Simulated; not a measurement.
# P2LaCo2, PBE: a self-consistent calculation at fixed positions

Program: an electronic-structure code (development build), plane waves with its own PAW datasets. The cell is a known structure type with other elements put in, then strained and with its atoms displaced. It was generated, and needn't be a real material.

## Input

Lengths are in Å, energies in eV and positions fractional. Keys for the starting density, mixing and convergence are left out.

```yaml
crystal:
  lattice:
    - [-0.020539, 4.194008, -0.031066]
    - [4.09828, -0.020539, -0.078774]
    - [2.13355, 2.124074, -4.938002]
  atoms:
    - { symbol: P, position: [0.363029, 0.384445, 0.24629] }
    - { symbol: P, position: [0.624885, 0.627993, 0.7504] }
    - { symbol: La, position: [0.000583, 0.987907, 0.00655] }
    - { symbol: Co, position: [0.777399, 0.25721, 0.49507] }
    - { symbol: Co, position: [0.248892, 0.750524, 0.499456] }
kpoints:
  mp_grid: { grid: [5, 5, 4], shift: [0.0, 0.0, 0.0] }
magnetization:
  spin_polarized: false
scf:
  occupations: { method: fermi_dirac }
  lower_state_search: "off"
hamiltonian:
  pseudopotentials: { kind: paw }
  xc: pbe
basis:
  ecutwfc: 420
```

## Result

- Free energy: -18017.8771 eV per cell, -3603.5754 eV per atom (its zero depends on the PAW datasets)
- Energy extrapolated to zero smearing: -18017.7784 eV per cell
- Valence electrons: 55
- k-points at the start of the run: 51
- Spin: not polarised

Electrons near each atom are the smooth valence density's integral over a sphere (radii in Å: P 1.39, La 1.40, Co 1.39). The spheres may overlap, only waves up to 11 Å⁻¹ are summed, and the values aren't ionic charges.

| Atom | Electrons |
|---|---|
| P 1 | 4.77 |
| P 2 | 4.72 |
| La 3 | 8.27 |
| Co 4 | 16.77 |
| Co 5 | 16.73 |

Long-wave Fourier components of the smooth valence density, as its integral over the cell times exp(-iG·r), in electrons:

| h k l | d, Å | Re | Im |
|---|---|---|---|
| 0 0 1 | 4.880 | -22.8 | -0.82 |
| 1 0 1 | 3.874 | -0.38 | -0.32 |
| 1 0 0 | 3.832 | 4.61 | -0.37 |
| 0 1 1 | 3.830 | 2.17 | 0.31 |
| 0 1 0 | 3.726 | 1.21 | 0.58 |
| 1 -1 0 | 2.945 | -17.8 | 1.43 |
| 1 1 1 | 2.915 | -17.6 | 2.39 |
| 0 1 2 | 2.597 | 4.87 | -0.05 |
| 1 0 2 | 2.590 | 6.00 | -0.23 |
| 1 0 -1 | 2.552 | 2.15 | 0.40 |
| 1 1 2 | 2.546 | 25.8 | -1.69 |
| 1 -1 -1 | 2.541 | 25.5 | -1.86 |
| 1 -1 1 | 2.503 | 25.5 | -1.26 |
| 0 1 -1 | 2.501 | 4.95 | 0.21 |

This state isn't known to be the ground state.
